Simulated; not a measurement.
# Cs2P6Zn8, r2SCAN: a self-consistent calculation at fixed positions

Program: an electronic-structure code (development build), plane waves with its own PAW datasets. The cell is a slab in vacuum. It was generated, and needn't be a real material.

## Input

Lengths are in Å, energies in eV and positions fractional. Keys for the starting density, mixing and convergence are left out.

```yaml
crystal:
  lattice:
    - [11.295793, 0.0, 0.0]
    - [0.014133, -4.156844, 0.0]
    - [0.0, 0.0, 24.11898602]
  atoms:
    - { symbol: Cs, position: [0.553868, 0.995962, 0.4055546] }
    - { symbol: Cs, position: [0.695063, 0.996892, 0.56638039] }
    - { symbol: P, position: [0.820595, 0.505453, 0.4542649] }
    - { symbol: P, position: [0.949383, 0.508441, 0.61557163] }
    - { symbol: P, position: [0.292986, 0.502098, 0.36115595] }
    - { symbol: P, position: [0.435633, 0.496497, 0.52345267] }
    - { symbol: P, position: [0.126773, 0.989809, 0.489634] }
    - { symbol: P, position: [0.268056, 0.9922, 0.64758054] }
    - { symbol: Zn, position: [0.926769, 0.997326, 0.43437114] }
    - { symbol: Zn, position: [0.065113, 0.00334, 0.59457788] }
    - { symbol: Zn, position: [0.855986, 0.516969, 0.35241946] }
    - { symbol: Zn, position: [0.995077, 0.505725, 0.51191] }
    - { symbol: Zn, position: [0.183691, 0.010549, 0.38487479] }
    - { symbol: Zn, position: [0.321787, 0.004222, 0.54289119] }
    - { symbol: Zn, position: [0.25744, 0.49619, 0.46396489] }
    - { symbol: Zn, position: [0.392266, 0.491098, 0.62689591] }
kpoints:
  mp_grid: { grid: [2, 4, 1], shift: [0.5, 0.0, 0.0] }
magnetization:
  spin_polarized: false
scf:
  occupations: { method: fermi_dirac }
  lower_state_search: "off"
hamiltonian:
  pseudopotentials: { kind: paw }
  xc: r2scan
efield:
  axis: 3
  dipole_correction: true
basis:
  ecutwfc: 500
```

## Result

- Free energy: -42531.7212 eV per cell, -2658.2326 eV per atom (its zero depends on the PAW datasets)
- Energy extrapolated to zero smearing: -42531.5894 eV per cell
- Valence electrons: 144
- k-points at the start of the run: 4
- Spin: not polarised

Electrons near each atom are the smooth valence density's integral over a sphere (radii in Å: Cs 1.40, P 1.39, Zn 1.40). The spheres may overlap, only waves up to 11 Å⁻¹ are summed, and the values aren't ionic charges.

| Atom | Electrons |
|---|---|
| Cs 1 | 6.70 |
| Cs 2 | 6.70 |
| P 3 | 4.51 |
| P 4 | 4.25 |
| P 5 | 4.30 |
| P 6 | 4.48 |
| P 7 | 4.62 |
| P 8 | 4.23 |
| Zn 9 | 11.17 |
| Zn 10 | 11.15 |
| Zn 11 | 10.93 |
| Zn 12 | 11.24 |
| Zn 13 | 11.11 |
| Zn 14 | 11.25 |
| Zn 15 | 11.22 |
| Zn 16 | 11.06 |

Long-wave Fourier components of the smooth valence density, as its integral over the cell times exp(-iG·r), in electrons:

| h k l | d, Å | Re | Im |
|---|---|---|---|
| 0 0 1 | 24.119 | -120 | -4.50 |
| 0 0 2 | 12.059 | 62.3 | 4.99 |
| 1 0 0 | 11.296 | 23.2 | -28.4 |
| 1 0 1 | 10.229 | -11.1 | 15.6 |
| 1 0 -1 | 10.229 | -29.4 | 32.6 |
| 1 0 2 | 8.244 | 1.70 | -2.45 |
| 1 0 -2 | 8.244 | 24.4 | -25.3 |
| 0 0 3 | 8.040 | -5.30 | -1.18 |
| 1 0 3 | 6.550 | 0.30 | -4.19 |
| 1 0 -3 | 6.550 | -11.4 | 11.2 |
| 0 0 4 | 6.030 | -24.2 | -3.30 |
| 2 0 0 | 5.648 | -4.08 | 22.9 |
| 2 0 1 | 5.499 | 1.86 | -7.69 |
| 2 0 -1 | 5.499 | 1.39 | -26.3 |

This state isn't known to be the ground state.
